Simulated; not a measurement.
# Ba2Ir2In8, r2SCAN: a self-consistent calculation at fixed positions

Program: an electronic-structure code (development build), plane waves with its own PAW datasets. The cell is a slab in vacuum. It was generated, and needn't be a real material.

## Input

Lengths are in Å, energies in eV and positions fractional. Keys for the starting density, mixing and convergence are left out.

```yaml
crystal:
  lattice:
    - [4.488696, 0.0, 0.0]
    - [-0.705457, -8.644482, 0.0]
    - [0.0, 0.0, 23.76083574]
  atoms:
    - { symbol: Ba, position: [0.991605, 0.255787, 0.45944216] }
    - { symbol: Ba, position: [0.996114, 0.753277, 0.38946752] }
    - { symbol: Ir, position: [0.981078, 0.266391, 0.64226848] }
    - { symbol: Ir, position: [0.99464, 0.75768, 0.52183835] }
    - { symbol: In, position: [0.499409, 0.07427, 0.35792147] }
    - { symbol: In, position: [0.512939, 0.433291, 0.35773153] }
    - { symbol: In, position: [0.483952, 0.574445, 0.48810319] }
    - { symbol: In, position: [0.488639, 0.943878, 0.48947747] }
    - { symbol: In, position: [0.49135, 0.271269, 0.56784939] }
    - { symbol: In, position: [0.495669, 0.77065, 0.60066916] }
    - { symbol: In, position: [0.993882, 0.011762, 0.58324014] }
    - { symbol: In, position: [0.998893, 0.514998, 0.58369105] }
kpoints:
  mp_grid: { grid: [4, 2, 1], shift: [0.0, 0.5, 0.0] }
magnetization:
  spin_polarized: false
scf:
  occupations: { method: fermi_dirac }
  lower_state_search: "off"
hamiltonian:
  pseudopotentials: { kind: paw }
  xc: r2scan
efield:
  axis: 3
  dipole_correction: true
basis:
  ecutwfc: 500
```

## Result

- Free energy: -80719.7184 eV per cell, -6726.6432 eV per atom (its zero depends on the PAW datasets)
- Energy extrapolated to zero smearing: -80719.5694 eV per cell
- Valence electrons: 158
- k-points at the start of the run: 4
- Spin: not polarised

Electrons near each atom are the smooth valence density's integral over a sphere (radii in Å: Ba 1.40, Ir 1.40, In 1.40). The spheres may overlap, only waves up to 11 Å⁻¹ are summed, and the values aren't ionic charges.

| Atom | Electrons |
|---|---|
| Ba 1 | 7.40 |
| Ba 2 | 7.38 |
| Ir 3 | 15.83 |
| Ir 4 | 16.07 |
| In 5 | 11.37 |
| In 6 | 11.37 |
| In 7 | 11.52 |
| In 8 | 11.53 |
| In 9 | 11.48 |
| In 10 | 11.44 |
| In 11 | 11.55 |
| In 12 | 11.61 |

Long-wave Fourier components of the smooth valence density, as its integral over the cell times exp(-iG·r), in electrons:

| h k l | d, Å | Re | Im |
|---|---|---|---|
| 0 0 1 | 23.761 | -130 | 10.7 |
| 0 0 2 | 11.880 | 65.7 | -22.0 |
| 0 1 0 | 8.645 | -0.72 | -0.44 |
| 0 1 1 | 8.124 | 3.91 | -6.85 |
| 0 1 -1 | 8.124 | -3.55 | -5.44 |
| 0 0 3 | 7.920 | -3.84 | 31.0 |
| 0 1 2 | 6.990 | -2.80 | 20.7 |
| 0 1 -2 | 6.990 | 4.73 | 19.1 |
| 0 0 4 | 5.940 | -24.1 | -32.2 |
| 0 1 3 | 5.840 | -2.15 | -28.5 |
| 0 1 -3 | 5.840 | -1.31 | -28.2 |
| 0 1 4 | 4.896 | 7.37 | 23.5 |
| 0 1 -4 | 4.896 | -4.31 | 24.7 |
| 0 0 5 | 4.752 | 15.8 | 22.5 |

This state isn't known to be the ground state.
